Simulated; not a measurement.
# RuNb, r2SCAN: a self-consistent calculation at fixed positions

Program: an electronic-structure code (development build), plane waves with its own PAW datasets. The cell is a known structure type with other elements put in, then strained and with its atoms displaced. It was generated, and needn't be a real material.

## Input

Lengths are in Å, energies in eV and positions fractional. Keys for the starting density, mixing and convergence are left out.

```yaml
crystal:
  lattice:
    - [3.110015, 0.001508, -0.007469]
    - [0.001508, 3.109069, 0.006918]
    - [-0.007469, 0.006918, 3.122793]
  atoms:
    - { symbol: Ru, position: [0.993329, 0.028249, 0.990287] }
    - { symbol: Nb, position: [0.507939, 0.521539, 0.539553] }
kpoints:
  mp_grid: { grid: [6, 6, 6], shift: [0.5, 0.5, 0.5] }
magnetization:
  spin_polarized: false
scf:
  occupations: { method: fermi_dirac, width: 0.098 }
  lower_state_search: "off"
hamiltonian:
  pseudopotentials: { kind: paw }
  xc: r2scan
basis:
  ecutwfc: 500
```

## Result

- Free energy: -10454.6908 eV per cell, -5227.3454 eV per atom (its zero depends on the PAW datasets)
- Energy extrapolated to zero smearing: -10454.6526 eV per cell
- Valence electrons: 29
- k-points at the start of the run: 108
- Spin: not polarised

Electrons near each atom are the smooth valence density's integral over a sphere (radii in Å: Ru 1.40, Nb 1.40). The spheres may overlap, only waves up to 11 Å⁻¹ are summed, and the values aren't ionic charges.

| Atom | Electrons |
|---|---|
| Ru 1 | 15.50 |
| Nb 2 | 11.62 |

Long-wave Fourier components of the smooth valence density, as its integral over the cell times exp(-iG·r), in electrons:

| h k l | d, Å | Re | Im |
|---|---|---|---|
| 0 0 1 | 3.123 | 3.15 | 2.40 |
| 1 0 0 | 3.110 | 2.95 | 0.79 |
| 0 1 0 | 3.109 | 2.85 | -0.82 |
| 1 0 -1 | 2.209 | 11.0 | 0.74 |
| 0 1 1 | 2.208 | 10.7 | -2.43 |
| 1 1 0 | 2.200 | 10.9 | -1.70 |
| 0 1 -1 | 2.198 | 10.8 | -1.08 |
| 1 0 1 | 2.198 | 10.8 | -0.59 |
| 1 -1 0 | 2.198 | 10.8 | 1.82 |
| 1 -1 -1 | 1.803 | 1.85 | -0.23 |
| 1 1 -1 | 1.799 | 1.65 | -1.10 |
| 1 1 1 | 1.798 | 2.00 | 0.88 |
| 1 -1 1 | 1.792 | 1.59 | 1.75 |
| 0 0 2 | 1.561 | 5.18 | -0.55 |

This state isn't known to be the ground state.
